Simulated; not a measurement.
# Sb2Te3, PBE with spin-orbit coupling: a self-consistent calculation at fixed positions

Program: an electronic-structure code (development build), plane waves with its own PAW datasets. The cell is strained, with displaced atoms. It was generated, and needn't be a real material.

## Input

Lengths are in Å, energies in eV and positions fractional. Keys for the starting density, mixing and convergence are left out.

```yaml
crystal:
  lattice:
    - [4.409462, -0.005925, -0.014094]
    - [-2.209863, 3.762331, 0.00733]
    - [-2.23956, 1.256853, 10.112404]
  atoms:
    - { symbol: Sb, position: [0.590151, 0.404898, 0.798721] }
    - { symbol: Sb, position: [0.389054, 0.642216, 0.183241] }
    - { symbol: Te, position: [0.837949, 0.251149, 0.399251] }
    - { symbol: Te, position: [0.239924, 0.825285, 0.64166] }
    - { symbol: Te, position: [0.042975, 0.986248, 0.008914] }
kpoints:
  mp_grid: { grid: [5, 5, 2], shift: [0.5, 0.5, 0.5] }
magnetization:
  noncollinear: true
  spin_orbit: true
scf:
  occupations: { method: fermi_dirac }
hamiltonian:
  pseudopotentials: { kind: paw_fr }
  xc: pbe
basis:
  ecutwfc: 420
```

## Result

- Free energy: -33921.8834 eV per cell, -6784.3767 eV per atom (its zero depends on the PAW datasets)
- Energy extrapolated to zero smearing: -33921.8733 eV per cell
- Valence electrons: 78
- k-points at the start of the run: 25
- Spin: spinor wavefunctions, with every site's spin moment under 0.01 μB

Electrons near each atom are the smooth valence density's integral over a sphere (radii in Å: Sb 1.40, Te 1.40). The spheres may overlap, only waves up to 11 Å⁻¹ are summed, and the values aren't ionic charges.

| Atom | Electrons |
|---|---|
| Sb 1 | 12.96 |
| Sb 2 | 12.88 |
| Te 3 | 13.94 |
| Te 4 | 14.01 |
| Te 5 | 14.08 |

Long-wave Fourier components of the smooth valence density, as the integral over the cell of the density times exp(-iG·r), in electrons:

| h k l | d, Å | Re | Im |
|---|---|---|---|
| 0 0 1 | 10.105 | 3.37 | 2.47 |
| 0 0 2 | 5.053 | -3.80 | -3.64 |
| 1 -1 -1 | 3.781 | -0.94 | -5.31 |
| 1 0 0 | 3.767 | 0.55 | -5.63 |
| 0 1 0 | 3.731 | 0.95 | 1.96 |
| 1 0 -1 | 3.690 | -2.94 | -0.05 |
| 1 -1 0 | 3.688 | -4.63 | -2.95 |
| 0 1 1 | 3.649 | 1.39 | 6.17 |
| 1 -1 -2 | 3.410 | 4.24 | -1.57 |
| 1 0 1 | 3.389 | 2.13 | -8.58 |
| 0 0 3 | 3.368 | 5.86 | -9.73 |
| 0 1 -1 | 3.368 | 3.63 | 3.81 |
| 1 0 -2 | 3.227 | 47.6 | -2.24 |
| 1 -1 1 | 3.217 | 46.0 | -1.71 |

This state isn't known to be the ground state.
